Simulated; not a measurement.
# F3KMn, r2SCAN +U: a self-consistent calculation at fixed positions

Program: an electronic-structure code (development build), plane waves with its own PAW datasets. The cell is strained, with displaced atoms. It was generated, and needn't be a real material.

## Input

Lengths are in Å, energies in eV and positions fractional. Keys for the starting density, mixing and convergence are left out.

```yaml
crystal:
  lattice:
    - [4.167918, 0.001895, 0.00118]
    - [0.001895, 4.166807, 0.000461]
    - [0.00118, 0.000461, 4.173479]
  atoms:
    - { symbol: F, position: [0.526994, 0.016398, 0.015062] }
    - { symbol: F, position: [0.986792, 0.546484, 0.981585] }
    - { symbol: F, position: [0.997558, 0.96683, 0.495533] }
    - { symbol: K, position: [0.517381, 0.516772, 0.492601] }
    - { symbol: Mn, position: [0.015827, 0.988106, 0.00558] }
kpoints:
  mp_grid: { grid: [4, 4, 4], shift: [0.5, 0.5, 0.5] }
magnetization:
  spin_polarized: true
scf:
  occupations: { method: fermi_dirac }
hamiltonian:
  pseudopotentials: { kind: paw }
  xc: r2scan
  hubbard:
    projectors: all-electron-ortho-atomic
    sites: [{ species: Mn, l: d, u_eff: 1.82 }]
basis:
  ecutwfc: 500
```

## Result

- Free energy: -7881.3548 eV per cell, -1576.2710 eV per atom (its zero depends on the PAW datasets)
- Energy extrapolated to zero smearing: -7881.3548 eV per cell
- Valence electrons: 45
- k-points at the start of the run: 32
- Spin: collinear
- Total spin moment of the cell: about 5.0 μB

Electrons near each atom are the smooth valence density's integral over a sphere (radii in Å: F 0.96, K 1.40, Mn 1.40). The spheres may overlap, only waves up to 11 Å⁻¹ are summed, and the values aren't ionic charges. The spin moments are the program's own, from other spheres that don't overlap.

| Atom | Electrons | Spin moment, μB |
|---|---|---|
| F 1 | 6.76 | 0.06 |
| F 2 | 6.79 | 0.07 |
| F 3 | 6.76 | 0.06 |
| K 4 | 7.81 | 0.00 |
| Mn 5 | 14.48 | 3.93 |

Eigenvalues of the Hubbard occupation matrices (spin up; spin down):

- Mn 5 3d: 0.99 0.99 1.00 1.00 1.00; 0.03 0.03 0.03 0.07 0.08

Long-wave Fourier components of the smooth valence density, as its integral over the cell times exp(-iG·r), in electrons:

| h k l | d, Å | Re | Im |
|---|---|---|---|
| 0 0 1 | 4.173 | 11.8 | -0.76 |
| 1 0 0 | 4.168 | 11.9 | 1.20 |
| 0 1 0 | 4.167 | 12.0 | 4.04 |
| 1 0 1 | 2.950 | 9.68 | 0.60 |
| 0 1 1 | 2.949 | 9.80 | -1.30 |
| 0 1 -1 | 2.948 | 10.1 | 1.52 |
| 1 0 -1 | 2.948 | 9.63 | -1.13 |
| 1 1 0 | 2.948 | 9.76 | 2.54 |
| 1 -1 0 | 2.945 | 9.82 | -4.51 |
| 1 1 1 | 2.409 | -8.84 | 1.09 |
| 1 1 -1 | 2.407 | -8.81 | 2.56 |
| 1 -1 1 | 2.407 | -8.86 | -2.75 |
| 1 -1 -1 | 2.406 | -9.16 | -1.36 |
| 0 0 2 | 2.087 | 23.6 | 0.14 |

This state isn't known to be the ground state.
